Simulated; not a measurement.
# SnCrF6, PBE with spin-orbit coupling: a self-consistent calculation at fixed positions

Program: an electronic-structure code (development build), plane waves with its own PAW datasets. The cell is a known structure type with other elements put in, at an estimated volume. It was generated, and needn't be a real material.

## Input

Lengths are in Å, energies in eV and positions fractional. Keys for the starting density, mixing and convergence are left out.

```yaml
crystal:
  lattice:
    - [2.662966, 4.612385, 0.0]
    - [-2.662966, 4.612385, 0.0]
    - [0.0, -3.074923, 4.638778]
  atoms:
    - { symbol: Sn, position: [0.0, 0.0, 0.0] }
    - { symbol: Cr, position: [0.5, 0.5, 0.5], spin: 3, spin_axis: [0.0, -0.55251, 0.83351] }
    - { symbol: F, position: [0.421, 0.809, 0.249] }
    - { symbol: F, position: [0.019, 0.421, 0.249] }
    - { symbol: F, position: [0.809, 0.019, 0.249] }
    - { symbol: F, position: [0.579, 0.191, 0.751] }
    - { symbol: F, position: [0.981, 0.579, 0.751] }
    - { symbol: F, position: [0.191, 0.981, 0.751] }
kpoints:
  mp_grid: { grid: [4, 4, 4], shift: [0.0, 0.0, 0.0] }
magnetization:
  noncollinear: true
  spin_orbit: true
scf:
  occupations: { method: fermi_dirac }
hamiltonian:
  pseudopotentials: { kind: paw_fr }
  xc: pbe
basis:
  ecutwfc: 420
```

## Result

- Free energy: -14254.8731 eV per cell, -1781.8591 eV per atom (its zero depends on the PAW datasets)
- Energy extrapolated to zero smearing: -14254.8050 eV per cell
- Valence electrons: 70
- k-points at the start of the run: 36
- Spin: spinor wavefunctions
- Total spin moment of the cell: about (0.0, 0.6, 4.0) μB

Electrons near each atom are the smooth valence density's integral over a sphere (radii in Å: Sn 1.40, Cr 1.40, F 0.96). The spheres may overlap, only waves up to 11 Å⁻¹ are summed, and the values aren't ionic charges. The spin moments are the program's own, under a smooth weight round each atom that overlaps its neighbours', so an atom can show some of a neighbour's spin and they needn't add up to the total.

| Atom | Electrons | Spin moment (x, y, z), μB |
|---|---|---|
| Sn 1 | 12.64 | 0.00, 0.00, 0.01 |
| Cr 2 | 12.40 | -0.04, 0.48, 3.41 |
| F 3 | 6.68 | 0.00, 0.01, 0.03 |
| F 4 | 6.68 | 0.00, 0.01, 0.03 |
| F 5 | 6.68 | 0.00, 0.01, 0.03 |
| F 6 | 6.68 | 0.00, 0.01, 0.03 |
| F 7 | 6.68 | 0.00, 0.01, 0.03 |
| F 8 | 6.68 | 0.00, 0.01, 0.03 |

Long-wave Fourier components of the smooth valence density, as its integral over the cell times exp(-iG·r), in electrons:

| h k l | d, Å | Re | Im |
|---|---|---|---|
| 0 0 1 | 4.639 | -0.57 | 0.00 |
| 0 1 0 | 4.378 | 5.12 | 0.00 |
| 1 0 0 | 4.378 | 5.12 | 0.00 |
| 1 1 -1 | 4.378 | 5.12 | 0.00 |
| 0 1 -1 | 3.845 | 15.8 | 0.00 |
| 1 0 -1 | 3.845 | 15.8 | 0.00 |
| 1 1 0 | 3.845 | 15.8 | 0.00 |
| 0 1 1 | 2.777 | 19.9 | 0.00 |
| 1 0 1 | 2.777 | 19.9 | 0.00 |
| 1 1 -2 | 2.777 | 19.9 | 0.00 |
| 1 -1 0 | 2.663 | 2.33 | 0.00 |
| 1 2 -1 | 2.663 | 2.33 | 0.00 |
| 2 1 -1 | 2.663 | 2.33 | 0.00 |
| 0 1 -2 | 2.383 | -5.99 | 0.00 |

This state isn't known to be the ground state.
